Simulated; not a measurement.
# SnLiMgPd, PBEsol: a self-consistent calculation at fixed positions

Program: an electronic-structure code (development build), plane waves with its own PAW datasets. The cell matches entry 7221473 of the Crystallography Open Database, at 0.973 times its volume per atom.

## Input

Lengths are in Å, energies in eV and positions fractional. Keys for the starting density, mixing and convergence are left out.

```yaml
crystal:
  lattice:
    - [0.0, 3.181172, 3.181172]
    - [3.181172, 0.0, 3.181172]
    - [3.181172, 3.181172, 0.0]
  atoms:
    - { symbol: Sn, position: [0.0, 0.0, 0.0] }
    - { symbol: Li, position: [0.75, 0.75, 0.75] }
    - { symbol: Mg, position: [0.5, 0.5, 0.5] }
    - { symbol: Pd, position: [0.25, 0.25, 0.25] }
kpoints:
  mp_grid: { grid: [5, 5, 5], shift: [0.0, 0.0, 0.0] }
magnetization:
  spin_polarized: false
scf:
  occupations: { method: fermi_dirac, width: 0.0517 }
  lower_state_search: "off"
hamiltonian:
  pseudopotentials: { kind: paw }
  xc: pbesol
basis:
  ecutwfc: 420
```

## Result

- Free energy: -14973.9426 eV per cell, -3743.4857 eV per atom (its zero depends on the PAW datasets)
- Energy extrapolated to zero smearing: -14973.9393 eV per cell
- Valence electrons: 45
- k-points at the start of the run: 10
- Spin: not polarised

Electrons near each atom are the smooth valence density's integral over a sphere (radii in Å: Sn 1.40, Li 1.40, Mg 1.40, Pd 1.40). The spheres may overlap, only waves up to 11 Å⁻¹ are summed, and the values aren't ionic charges.

| Atom | Electrons |
|---|---|
| Sn 1 | 12.43 |
| Li 2 | 2.94 |
| Mg 3 | 9.09 |
| Pd 4 | 17.45 |

Long-wave Fourier components of the smooth valence density, as its integral over the cell times exp(-iG·r), in electrons:

| h k l | d, Å | Re | Im |
|---|---|---|---|
| 0 0 1 | 3.673 | 1.82 | -11.3 |
| 0 1 0 | 3.673 | 1.82 | -11.3 |
| 1 0 0 | 3.673 | 1.82 | -11.3 |
| 1 1 1 | 3.673 | 1.82 | 11.3 |
| 0 1 1 | 3.181 | 1.73 | 0.00 |
| 1 0 1 | 3.181 | 1.73 | 0.00 |
| 1 1 0 | 3.181 | 1.73 | 0.00 |
| 1 2 1 | 2.249 | 22.4 | 0.00 |
| 2 1 1 | 2.249 | 22.4 | 0.00 |
| 0 1 -1 | 2.249 | 22.4 | 0.00 |
| 1 0 -1 | 2.249 | 22.4 | 0.00 |
| 1 1 2 | 2.249 | 22.4 | 0.00 |
| 1 -1 0 | 2.249 | 22.4 | 0.00 |
| 0 1 2 | 1.918 | -0.70 | 5.41 |

This state isn't known to be the ground state.
